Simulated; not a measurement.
# NbF6Rb2, LDA: a self-consistent calculation at fixed positions

Program: an electronic-structure code (development build), plane waves with its own PAW datasets. The cell is strained, with displaced atoms. It was generated, and needn't be a real material.

## Input

Lengths are in Å, energies in eV and positions fractional. Keys for the starting density, mixing and convergence are left out.

```yaml
crystal:
  lattice:
    - [3.188449, 5.309257, -0.021792]
    - [-3.089862, 5.252338, 0.010003]
    - [-0.025142, -0.005382, 4.813648]
  atoms:
    - { symbol: Nb, position: [0.99408, 0.010088, 0.994393] }
    - { symbol: F, position: [0.16354, 0.671609, 0.187922] }
    - { symbol: F, position: [0.151151, 0.137742, 0.193725] }
    - { symbol: F, position: [0.700542, 0.143343, 0.205686] }
    - { symbol: F, position: [0.843359, 0.324948, 0.806454] }
    - { symbol: F, position: [0.296107, 0.865418, 0.780268] }
    - { symbol: F, position: [0.871074, 0.83026, 0.797558] }
    - { symbol: Rb, position: [0.32885, 0.339858, 0.671251] }
    - { symbol: Rb, position: [0.681662, 0.649674, 0.342935] }
kpoints:
  mp_grid: { grid: [4, 4, 4], shift: [0.0, 0.5, 0.0] }
magnetization:
  spin_polarized: false
scf:
  occupations: { method: gaussian, width: 0.1064 }
  lower_state_search: "off"
hamiltonian:
  pseudopotentials: { kind: paw }
  xc: lda
basis:
  ecutwfc: 420
```

## Result

- Free energy: -15555.7656 eV per cell, -1728.4184 eV per atom (its zero depends on the PAW datasets)
- Energy extrapolated to zero smearing: -15555.7351 eV per cell
- Valence electrons: 73
- k-points at the start of the run: 32
- Spin: not polarised

Electrons near each atom are the smooth valence density's integral over a sphere (radii in Å: Nb 1.40, F 0.96, Rb 1.40). The spheres may overlap, only waves up to 11 Å⁻¹ are summed, and the values aren't ionic charges.

| Atom | Electrons |
|---|---|
| Nb 1 | 12.75 |
| F 2 | 6.69 |
| F 3 | 6.80 |
| F 4 | 6.74 |
| F 5 | 6.74 |
| F 6 | 6.72 |
| F 7 | 6.76 |
| Rb 8 | 7.42 |
| Rb 9 | 7.43 |

Long-wave Fourier components of the smooth valence density, as its integral over the cell times exp(-iG·r), in electrons:

| h k l | d, Å | Re | Im |
|---|---|---|---|
| 1 0 0 | 5.440 | 15.6 | -0.26 |
| 0 1 0 | 5.353 | 12.2 | -0.34 |
| 1 1 0 | 5.280 | 13.6 | -0.52 |
| 0 0 1 | 4.814 | 14.8 | 0.96 |
| 1 0 -1 | 3.623 | 13.2 | -1.18 |
| 0 1 1 | 3.593 | 11.6 | -1.09 |
| 1 0 1 | 3.587 | 14.8 | 0.62 |
| 0 1 -1 | 3.566 | 13.6 | -0.98 |
| 1 1 -1 | 3.561 | 11.9 | 0.75 |
| 1 1 1 | 3.554 | 14.0 | -0.02 |
| 1 -1 0 | 3.139 | 5.15 | -1.81 |
| 2 1 0 | 3.095 | 5.83 | -0.10 |
| 1 2 0 | 3.046 | 4.82 | -2.20 |
| 2 0 0 | 2.720 | -13.2 | 1.04 |

This state isn't known to be the ground state.
